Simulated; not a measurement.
# P2K4Be, r2SCAN: a self-consistent calculation at fixed positions

Program: an electronic-structure code (development build), plane waves with its own PAW datasets. The cell is disordered. It was generated, and needn't be a real material.

## Input

Lengths are in Å, energies in eV and positions fractional. Keys for the starting density, mixing and convergence are left out.

```yaml
crystal:
  lattice:
    - [6.367555, -0.88002, 0.638176]
    - [-0.453072, 5.945489, 0.101219]
    - [0.299392, -0.602111, 6.893754]
  atoms:
    - { symbol: P, position: [0.805522, 0.188319, 0.001119] }
    - { symbol: P, position: [0.753139, 0.757841, 0.89442] }
    - { symbol: K, position: [0.141827, 0.939121, 0.141789] }
    - { symbol: K, position: [0.302424, 0.444022, 0.820208] }
    - { symbol: K, position: [0.572481, 0.841939, 0.4188] }
    - { symbol: K, position: [0.931699, 0.421779, 0.445731] }
    - { symbol: Be, position: [0.516166, 0.377106, 0.178852] }
kpoints:
  mp_grid: { grid: [3, 3, 3], shift: [0.5, 0.0, 0.5] }
magnetization:
  spin_polarized: false
scf:
  occupations: { method: fermi_dirac }
  lower_state_search: "off"
hamiltonian:
  pseudopotentials: { kind: paw }
  xc: r2scan
basis:
  ecutwfc: 500
```

## Result

- Free energy: -7780.2665 eV per cell, -1111.4666 eV per atom (its zero depends on the PAW datasets)
- Energy extrapolated to zero smearing: -7780.2576 eV per cell
- Valence electrons: 48
- k-points at the start of the run: 14
- Spin: not polarised

Electrons near each atom are the smooth valence density's integral over a sphere (radii in Å: P 1.39, K 1.40, Be 1.31). The spheres may overlap, only waves up to 11 Å⁻¹ are summed, and the values aren't ionic charges.

| Atom | Electrons |
|---|---|
| P 1 | 4.18 |
| P 2 | 4.10 |
| K 3 | 7.85 |
| K 4 | 7.84 |
| K 5 | 7.83 |
| K 6 | 7.81 |
| Be 7 | 1.29 |

Long-wave Fourier components of the smooth valence density, as the integral over the cell of the density times exp(-iG·r), in electrons:

| h k l | d, Å | Re | Im |
|---|---|---|---|
| 0 0 1 | 6.839 | 2.67 | -4.20 |
| 1 0 0 | 6.254 | 2.29 | 1.70 |
| 0 1 0 | 5.827 | -2.05 | 2.09 |
| 1 0 1 | 4.978 | 4.09 | -8.34 |
| 1 -1 0 | 4.767 | 0.50 | 7.60 |
| 0 1 -1 | 4.531 | 1.97 | 7.34 |
| 0 1 1 | 4.345 | 7.15 | -11.2 |
| 1 0 -1 | 4.322 | 0.12 | -2.17 |
| 1 -1 1 | 4.201 | 3.25 | 0.20 |
| 1 1 0 | 3.891 | -3.13 | -3.96 |
| 1 -1 -1 | 3.673 | 15.0 | -10.9 |
| 1 1 1 | 3.472 | 1.50 | 5.32 |
| 0 0 2 | 3.420 | 4.64 | 8.75 |
| 1 1 -1 | 3.299 | 20.3 | 9.56 |

This state isn't known to be the ground state.
